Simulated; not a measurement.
# O2Ag6, PBE: a self-consistent calculation at fixed positions

Program: an electronic-structure code (development build), plane waves with its own PAW datasets. The cell is strained, with displaced atoms. It was generated, and needn't be a real material.

## Input

Lengths are in Å, energies in eV and positions fractional. Keys for the starting density, mixing and convergence are left out.

```yaml
crystal:
  lattice:
    - [2.576622, 4.601813, -0.056124]
    - [-2.625179, 4.629848, -0.086607]
    - [0.028379, -0.076719, 5.003491]
  atoms:
    - { symbol: O, position: [0.357022, 0.315488, 0.484067] }
    - { symbol: O, position: [0.628193, 0.693174, 0.500836] }
    - { symbol: Ag, position: [0.333941, 0.690043, 0.221063] }
    - { symbol: Ag, position: [0.006695, 0.313867, 0.267954] }
    - { symbol: Ag, position: [0.670105, 0.000196, 0.206591] }
    - { symbol: Ag, position: [0.986665, 0.727106, 0.805106] }
    - { symbol: Ag, position: [0.680533, 0.320742, 0.801403] }
    - { symbol: Ag, position: [0.330686, 0.00011, 0.790047] }
kpoints:
  mp_grid: { grid: [4, 4, 4], shift: [0.5, 0.5, 0.5] }
magnetization:
  spin_polarized: false
scf:
  occupations: { method: fermi_dirac }
  lower_state_search: "off"
hamiltonian:
  pseudopotentials: { kind: paw }
  xc: pbe
basis:
  ecutwfc: 420
```

## Result

- Free energy: -46672.7574 eV per cell, -5834.0947 eV per atom (its zero depends on the PAW datasets)
- Energy extrapolated to zero smearing: -46672.7329 eV per cell
- Valence electrons: 126
- k-points at the start of the run: 32
- Spin: not polarised

Electrons near each atom are the smooth valence density's integral over a sphere (radii in Å: O 0.95, Ag 1.40). The spheres may overlap, only waves up to 11 Å⁻¹ are summed, and the values aren't ionic charges.

| Atom | Electrons |
|---|---|
| O 1 | 5.57 |
| O 2 | 5.59 |
| Ag 3 | 18.19 |
| Ag 4 | 18.10 |
| Ag 5 | 18.21 |
| Ag 6 | 18.08 |
| Ag 7 | 18.07 |
| Ag 8 | 18.15 |

Long-wave Fourier components of the smooth valence density, as its integral over the cell times exp(-iG·r), in electrons:

| h k l | d, Å | Re | Im |
|---|---|---|---|
| 0 0 1 | 5.002 | 9.48 | -1.86 |
| 1 1 0 | 4.614 | 1.08 | -1.40 |
| 0 1 0 | 4.551 | 6.58 | 1.57 |
| 1 0 0 | 4.511 | -5.29 | 1.03 |
| 1 1 -1 | 3.444 | 10.6 | 3.20 |
| 0 1 -1 | 3.409 | 9.40 | 1.20 |
| 1 0 -1 | 3.359 | 5.13 | 2.09 |
| 1 0 1 | 3.341 | 0.57 | 3.44 |
| 1 1 1 | 3.341 | 4.11 | 8.47 |
| 0 1 1 | 3.325 | 6.32 | 7.29 |
| 1 2 0 | 2.660 | -28.9 | 5.23 |
| 2 1 0 | 2.636 | -25.0 | 2.82 |
| 1 -1 0 | 2.601 | -22.1 | 0.04 |
| 0 0 2 | 2.501 | -48.6 | 12.3 |

This state isn't known to be the ground state.
